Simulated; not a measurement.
# W2Se4, PBE: a self-consistent calculation at fixed positions

Program: an electronic-structure code (development build), plane waves with its own PAW datasets. The cell is strained, with displaced atoms. It was generated, and needn't be a real material.

## Input

Lengths are in Å, energies in eV and positions fractional. Keys for the starting density, mixing and convergence are left out.

```yaml
crystal:
  lattice:
    - [1.61317, 2.767512, -0.014795]
    - [-1.607418, 2.764192, -0.028696]
    - [0.054802, -0.098988, 12.944543]
  atoms:
    - { symbol: W, position: [0.338393, 0.348306, 0.24734] }
    - { symbol: W, position: [0.694692, 0.651558, 0.75027] }
    - { symbol: Se, position: [0.330116, 0.332283, 0.623419] }
    - { symbol: Se, position: [0.648086, 0.664264, 0.121252] }
    - { symbol: Se, position: [0.342602, 0.333258, 0.88231] }
    - { symbol: Se, position: [0.679585, 0.660756, 0.380496] }
kpoints:
  mp_grid: { grid: [6, 6, 2], shift: [0.5, 0.0, 0.0] }
magnetization:
  spin_polarized: false
scf:
  occupations: { method: fermi_dirac }
  lower_state_search: "off"
hamiltonian:
  pseudopotentials: { kind: paw }
  xc: pbe
basis:
  ecutwfc: 420
```

## Result

- Free energy: -42648.7258 eV per cell, -7108.1210 eV per atom (its zero depends on the PAW datasets)
- Energy extrapolated to zero smearing: -42648.7256 eV per cell
- Valence electrons: 92
- k-points at the start of the run: 36
- Spin: not polarised

Electrons near each atom are the smooth valence density's integral over a sphere (radii in Å: W 1.40, Se 1.40). The spheres may overlap, only waves up to 11 Å⁻¹ are summed, and the values aren't ionic charges.

| Atom | Electrons |
|---|---|
| W 1 | 12.69 |
| W 2 | 12.70 |
| Se 3 | 15.37 |
| Se 4 | 15.38 |
| Se 5 | 15.28 |
| Se 6 | 15.26 |

Long-wave Fourier components of the smooth valence density, as its integral over the cell times exp(-iG·r), in electrons:

| h k l | d, Å | Re | Im |
|---|---|---|---|
| 0 0 1 | 12.943 | 0.52 | 0.02 |
| 0 0 2 | 6.471 | -20.6 | -0.43 |
| 0 0 3 | 4.314 | 0.19 | -0.09 |
| 0 0 4 | 3.236 | -29.3 | 2.60 |
| 1 0 0 | 2.786 | -27.2 | 0.55 |
| 0 1 0 | 2.780 | -28.9 | -0.32 |
| 1 1 0 | 2.766 | -25.9 | 0.43 |
| 0 1 -1 | 2.727 | -13.5 | -0.59 |
| 1 0 -1 | 2.724 | -14.2 | -2.00 |
| 1 0 1 | 2.723 | 10.3 | 0.38 |
| 1 1 -1 | 2.713 | 14.8 | 1.65 |
| 0 1 1 | 2.710 | 13.4 | 0.10 |
| 1 1 1 | 2.696 | -11.6 | -1.49 |
| 0 0 5 | 2.589 | -0.19 | -0.02 |

This state isn't known to be the ground state.
